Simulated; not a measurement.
# YbS2C, a composed functional: a self-consistent calculation at fixed positions

Program: an electronic-structure code (development build), plane waves with its own PAW datasets. The cell is a known structure type with other elements put in, at an estimated volume. It was generated, and needn't be a real material.

## Input

Lengths are in Å, energies in eV and positions fractional. Keys for the starting density, mixing and convergence are left out.

```yaml
crystal:
  lattice:
    - [3.67764812, 0.0, 0.0]
    - [-1.83882406, 3.18493894, 0.0]
    - [-1.83882406, 1.06164631, 6.2016904]
  atoms:
    - { symbol: Yb, position: [0.0, 0.0, 0.0] }
    - { symbol: S, position: [0.25723, 0.74277, 0.77169] }
    - { symbol: S, position: [0.74277, 0.25723, 0.22831] }
    - { symbol: C, position: [0.5, 0.5, 0.5] }
kpoints:
  mp_grid: { grid: [6, 6, 3], shift: [0.0, 0.0, 0.0] }
magnetization:
  spin_polarized: false
scf:
  occupations: { method: fermi_dirac, width: 0.0256 }
  lower_state_search: "off"
hamiltonian:
  pseudopotentials: { kind: paw }
  xc: { exchange: rpw86, correlation: pbe }
basis:
  ecutwfc: 420
```

## Result

- Free energy: -15948.9919 eV per cell, -3987.2480 eV per atom (its zero depends on the PAW datasets)
- Energy extrapolated to zero smearing: -15948.9914 eV per cell
- Valence electrons: 40
- k-points at the start of the run: 34
- Spin: not polarised

Electrons near each atom are the smooth valence density's integral over a sphere (radii in Å: Yb 1.40, S 1.32, C 1.06). The spheres may overlap, only waves up to 11 Å⁻¹ are summed, and the values aren't ionic charges.

| Atom | Electrons |
|---|---|
| Yb 1 | 22.38 |
| S 2 | 5.39 |
| S 3 | 5.39 |
| C 4 | 2.90 |

Long-wave Fourier components of the smooth valence density, as its integral over the cell times exp(-iG·r), in electrons:

| h k l | d, Å | Re | Im |
|---|---|---|---|
| 0 0 1 | 6.202 | 19.4 | 0.00 |
| 0 1 0 | 3.139 | 14.4 | 0.00 |
| 1 0 0 | 3.139 | 14.4 | 0.00 |
| 1 -1 -1 | 3.139 | 14.4 | 0.00 |
| 0 0 2 | 3.101 | 13.6 | 0.00 |
| 0 1 1 | 3.013 | 13.2 | 0.00 |
| 1 0 -1 | 3.013 | 13.2 | 0.00 |
| 1 -1 0 | 3.013 | 13.2 | 0.00 |
| 0 1 -1 | 2.628 | 20.8 | 0.00 |
| 1 0 1 | 2.628 | 20.8 | 0.00 |
| 1 -1 -2 | 2.628 | 20.8 | 0.00 |
| 0 1 2 | 2.420 | 11.7 | 0.00 |
| 1 0 -2 | 2.420 | 11.7 | 0.00 |
| 1 -1 1 | 2.420 | 11.7 | 0.00 |

This state isn't known to be the ground state.
